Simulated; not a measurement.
# GdB2Ru3, PBE: a self-consistent calculation at fixed positions

Program: an electronic-structure code (development build), plane waves with its own PAW datasets. The cell matches entry 4331424 of the Crystallography Open Database, at 1.050 times its volume per atom.

## Input

Lengths are in Å, energies in eV and positions fractional. Keys for the starting density, mixing and convergence are left out.

```yaml
crystal:
  lattice:
    - [5.582644, 0.0, 0.0]
    - [-2.791322, 4.834714, 0.0]
    - [0.0, 0.0, 3.073351]
  atoms:
    - { symbol: Gd, position: [0.0, 0.0, 0.0] }
    - { symbol: B, position: [0.3333, 0.6667, 0.0] }
    - { symbol: B, position: [0.6666, 0.3333, 0.0] }
    - { symbol: Ru, position: [0.5, 0.0, 0.5] }
    - { symbol: Ru, position: [0.5, 0.5, 0.5] }
    - { symbol: Ru, position: [0.0, 0.5, 0.5] }
kpoints:
  mp_grid: { grid: [4, 4, 6], shift: [0.0, 0.0, 0.5] }
magnetization:
  spin_polarized: false
scf:
  occupations: { method: cold, width: 0.0668 }
  lower_state_search: "off"
hamiltonian:
  pseudopotentials: { kind: paw }
  xc: pbe
basis:
  ecutwfc: 420
```

## Result

- Free energy: -27275.2321 eV per cell, -4545.8720 eV per atom (its zero depends on the PAW datasets)
- Energy extrapolated to zero smearing: -27275.2244 eV per cell
- Valence electrons: 72
- k-points at the start of the run: 21
- Spin: not polarised

Electrons near each atom are the smooth valence density's integral over a sphere (radii in Å: Gd 1.40, B 1.15, Ru 1.40). The spheres may overlap, only waves up to 11 Å⁻¹ are summed, and the values aren't ionic charges.

| Atom | Electrons |
|---|---|
| Gd 1 | 15.90 |
| B 2 | 3.03 |
| B 3 | 3.03 |
| Ru 4 | 15.37 |
| Ru 5 | 15.37 |
| Ru 6 | 15.37 |

Long-wave Fourier components of the smooth valence density, as its integral over the cell times exp(-iG·r), in electrons:

| h k l | d, Å | Re | Im |
|---|---|---|---|
| 0 1 0 | 4.835 | -1.03 | 0.00 |
| 1 0 0 | 4.835 | -1.03 | 0.00 |
| 1 -1 0 | 4.835 | -1.03 | 0.00 |
| 0 0 1 | 3.073 | -15.9 | 0.00 |
| 1 1 0 | 2.791 | 3.10 | 0.00 |
| 1 -2 0 | 2.791 | 3.10 | 0.00 |
| 2 -1 0 | 2.791 | 3.10 | 0.00 |
| 0 1 1 | 2.594 | 16.4 | 0.00 |
| 0 1 -1 | 2.594 | 16.4 | 0.00 |
| 1 0 1 | 2.594 | 16.4 | 0.00 |
| 1 0 -1 | 2.594 | 16.4 | 0.00 |
| 1 -1 1 | 2.594 | 16.4 | 0.00 |
| 1 -1 -1 | 2.594 | 16.4 | 0.00 |
| 0 2 0 | 2.417 | 30.3 | 0.00 |

This state isn't known to be the ground state.
